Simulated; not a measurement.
# Ag4Be8, PBE: a self-consistent calculation at fixed positions

Program: an electronic-structure code (development build), plane waves with its own PAW datasets. The cell is strained, with displaced atoms. It was generated, and needn't be a real material.

## Input

Lengths are in Å, energies in eV and positions fractional. Keys for the starting density, mixing and convergence are left out.

```yaml
crystal:
  lattice:
    - [-3.194472, 0.00189, 3.164086]
    - [3.224338, -0.022458, 3.193952]
    - [-0.024348, 6.394494, -0.020568]
  atoms:
    - { symbol: Ag, position: [0.009902, 0.997304, 0.986252] }
    - { symbol: Ag, position: [0.500783, 0.484917, 0.504998] }
    - { symbol: Ag, position: [0.991139, 0.514305, 0.235227] }
    - { symbol: Ag, position: [0.49455, 0.985842, 0.762472] }
    - { symbol: Be, position: [0.009594, 0.230423, 0.621684] }
    - { symbol: Be, position: [0.495805, 0.746722, 0.119774] }
    - { symbol: Be, position: [0.247324, 0.487827, 0.877306] }
    - { symbol: Be, position: [0.716004, 0.001837, 0.366815] }
    - { symbol: Be, position: [0.235483, 0.991048, 0.373342] }
    - { symbol: Be, position: [0.741307, 0.50324, 0.878421] }
    - { symbol: Be, position: [0.98762, 0.748957, 0.626507] }
    - { symbol: Be, position: [0.49863, 0.25683, 0.132638] }
kpoints:
  mp_grid: { grid: [4, 4, 3], shift: [0.0, 0.0, 0.5] }
magnetization:
  spin_polarized: false
scf:
  occupations: { method: fermi_dirac }
  lower_state_search: "off"
hamiltonian:
  pseudopotentials: { kind: paw }
  xc: pbe
basis:
  ecutwfc: 420
```

## Result

- Free energy: -31103.7588 eV per cell, -2591.9799 eV per atom (its zero depends on the PAW datasets)
- Energy extrapolated to zero smearing: -31103.7265 eV per cell
- Valence electrons: 92
- k-points at the start of the run: 26
- Spin: not polarised

Electrons near each atom are the smooth valence density's integral over a sphere (radii in Å: Ag 1.40, Be 1.31). The spheres may overlap, only waves up to 11 Å⁻¹ are summed, and the values aren't ionic charges.

| Atom | Electrons |
|---|---|
| Ag 1 | 18.37 |
| Ag 2 | 18.29 |
| Ag 3 | 18.31 |
| Ag 4 | 18.36 |
| Be 5 | 2.08 |
| Be 6 | 2.17 |
| Be 7 | 2.15 |
| Be 8 | 2.09 |
| Be 9 | 2.09 |
| Be 10 | 2.14 |
| Be 11 | 2.08 |
| Be 12 | 2.14 |

Long-wave Fourier components of the smooth valence density, as its integral over the cell times exp(-iG·r), in electrons:

| h k l | d, Å | Re | Im |
|---|---|---|---|
| 0 0 1 | 6.394 | 2.97 | 1.91 |
| 0 1 0 | 4.538 | 0.14 | 1.58 |
| 1 0 0 | 4.496 | -0.26 | -0.61 |
| 0 1 -1 | 3.718 | 25.6 | -25.0 |
| 0 1 1 | 3.684 | 25.6 | 28.5 |
| 1 0 1 | 3.679 | 27.5 | -25.9 |
| 1 0 -1 | 3.676 | 24.8 | 24.1 |
| 1 -1 0 | 3.209 | 0.25 | -3.59 |
| 0 0 2 | 3.197 | 0.13 | 1.07 |
| 1 1 0 | 3.179 | 0.00 | -0.60 |
| 1 -1 1 | 2.877 | -4.37 | 1.75 |
| 1 -1 -1 | 2.860 | 0.26 | -1.33 |
| 1 1 -1 | 2.854 | -3.99 | -3.19 |
| 1 1 1 | 2.839 | -0.09 | -0.24 |

This state isn't known to be the ground state.
